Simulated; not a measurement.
# PdO, PBE with spin-orbit coupling: a self-consistent calculation at fixed positions

Program: an electronic-structure code (development build), plane waves with its own PAW datasets. The cell is a known structure type with other elements put in, then strained and with its atoms displaced. It was generated, and needn't be a real material.

## Input

Lengths are in Å, energies in eV and positions fractional. Keys for the starting density, mixing and convergence are left out.

```yaml
crystal:
  lattice:
    - [-0.021316, 2.086848, 2.083337]
    - [2.076258, -0.008074, 2.070095]
    - [2.076483, 2.073831, -0.008299]
  atoms:
    - { symbol: Pd, position: [0.014041, 0.016757, 0.040907], spin: 1, spin_axis: [0.70756, 0.70665, -0.00283] }
    - { symbol: O, position: [0.512214, 0.526042, 0.494089] }
kpoints:
  mp_grid: { grid: [7, 7, 7], shift: [0.5, 0.0, 0.5] }
magnetization:
  noncollinear: true
  spin_orbit: true
scf:
  occupations: { method: gaussian, width: 0.0206 }
hamiltonian:
  pseudopotentials: { kind: paw_fr }
  xc: pbe
basis:
  ecutwfc: 420
```

## Result

- Free energy: -7538.6716 eV per cell, -3769.3358 eV per atom (its zero depends on the PAW datasets)
- Energy extrapolated to zero smearing: -7538.6715 eV per cell
- Valence electrons: 24
- k-points at the start of the run: 343
- Spin: spinor wavefunctions, with every site's spin moment under 0.01 μB

Electrons near each atom are the smooth valence density's integral over a sphere (radii in Å: Pd 1.40, O 0.95). The spheres may overlap, only waves up to 11 Å⁻¹ are summed, and the values aren't ionic charges.

| Atom | Electrons |
|---|---|
| Pd 1 | 17.94 |
| O 2 | 5.80 |

Long-wave Fourier components of the smooth valence density, as the integral over the cell of the density times exp(-iG·r), in electrons:

| h k l | d, Å | Re | Im |
|---|---|---|---|
| 1 0 0 | 2.425 | 5.82 | -0.56 |
| 0 0 1 | 2.405 | 5.47 | -2.54 |
| 0 1 0 | 2.404 | 5.78 | -0.39 |
| 1 1 1 | 2.392 | 4.88 | -3.35 |
| 0 1 1 | 2.087 | 10.6 | -3.22 |
| 1 0 1 | 2.084 | 10.6 | -2.82 |
| 1 1 0 | 2.081 | 10.8 | -2.27 |
| 1 -1 0 | 1.482 | 5.89 | 0.22 |
| 1 0 -1 | 1.481 | 5.81 | 0.49 |
| 2 1 1 | 1.474 | 5.17 | -2.57 |
| 0 1 -1 | 1.471 | 5.70 | 0.27 |
| 1 1 2 | 1.467 | 4.75 | -2.90 |
| 1 2 1 | 1.466 | 5.01 | -2.73 |
| 1 -1 -1 | 1.265 | 1.25 | 0.61 |

This state isn't known to be the ground state.
